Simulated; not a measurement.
# Lu4Si4Mn4, PBE: a self-consistent calculation at fixed positions

Program: an electronic-structure code (development build), plane waves with its own PAW datasets. The cell matches entry 1521203 of the Crystallography Open Database, at 1.036 times its volume per atom.

## Input

Lengths are in Å, energies in eV and positions fractional. Keys for the starting density, mixing and convergence are left out.

```yaml
crystal:
  lattice:
    - [6.901529, 0.0, 0.0]
    - [0.0, 4.009363, 0.0]
    - [0.0, 0.0, 7.93271]
  atoms:
    - { symbol: Lu, position: [0.02488, 0.25, 0.67835] }
    - { symbol: Lu, position: [0.47512, 0.75, 0.17835] }
    - { symbol: Lu, position: [0.52488, 0.25, 0.82165] }
    - { symbol: Lu, position: [0.97512, 0.75, 0.32165] }
    - { symbol: Si, position: [0.2742, 0.25, 0.3765] }
    - { symbol: Si, position: [0.2258, 0.75, 0.8765] }
    - { symbol: Si, position: [0.7742, 0.25, 0.1235] }
    - { symbol: Si, position: [0.7258, 0.75, 0.6235] }
    - { symbol: Mn, position: [0.1378, 0.25, 0.0572] }
    - { symbol: Mn, position: [0.3622, 0.75, 0.5572] }
    - { symbol: Mn, position: [0.6378, 0.25, 0.4428] }
    - { symbol: Mn, position: [0.8622, 0.75, 0.9428] }
kpoints:
  mp_grid: { grid: [3, 5, 3], shift: [0.5, 0.0, 0.5] }
magnetization:
  spin_polarized: false
scf:
  occupations: { method: fermi_dirac }
  lower_state_search: "off"
hamiltonian:
  pseudopotentials: { kind: paw }
  xc: pbe
basis:
  ecutwfc: 420
```

## Result

- Free energy: -77072.7168 eV per cell, -6422.7264 eV per atom (its zero depends on the PAW datasets)
- Energy extrapolated to zero smearing: -77072.4117 eV per cell
- Valence electrons: 176
- k-points at the start of the run: 12
- Spin: not polarised

Electrons near each atom are the smooth valence density's integral over a sphere (radii in Å: Lu 1.40, Si 1.40, Mn 1.40). The spheres may overlap, only waves up to 11 Å⁻¹ are summed, and the values aren't ionic charges.

| Atom | Electrons |
|---|---|
| Lu 1 | 22.90 |
| Lu 2 | 22.90 |
| Lu 3 | 22.90 |
| Lu 4 | 22.90 |
| Si 5 | 3.46 |
| Si 6 | 3.46 |
| Si 7 | 3.46 |
| Si 8 | 3.46 |
| Mn 9 | 14.44 |
| Mn 10 | 14.44 |
| Mn 11 | 14.44 |
| Mn 12 | 14.44 |

Long-wave Fourier components of the smooth valence density, as its integral over the cell times exp(-iG·r), in electrons:

| h k l | d, Å | Re | Im |
|---|---|---|---|
| 1 0 1 | 5.207 | -4.08 | 0.00 |
| 1 0 -1 | 5.207 | -4.08 | 0.00 |
| 0 0 2 | 3.966 | -12.6 | 0.00 |
| 0 1 1 | 3.578 | 47.0 | 0.00 |
| 0 1 -1 | 3.578 | -47.0 | 0.00 |
| 2 0 0 | 3.451 | 57.3 | 0.00 |
| 1 0 2 | 3.439 | -25.5 | 0.00 |
| 1 0 -2 | 3.439 | 25.5 | 0.00 |
| 1 1 1 | 3.177 | -22.4 | 0.00 |
| 1 1 -1 | 3.177 | -22.4 | 0.00 |
| 1 -1 1 | 3.177 | 22.4 | 0.00 |
| 1 -1 -1 | 3.177 | 22.4 | 0.00 |
| 2 0 1 | 3.164 | 5.82 | 0.00 |
| 2 0 -1 | 3.164 | -5.82 | 0.00 |

This state isn't known to be the ground state.
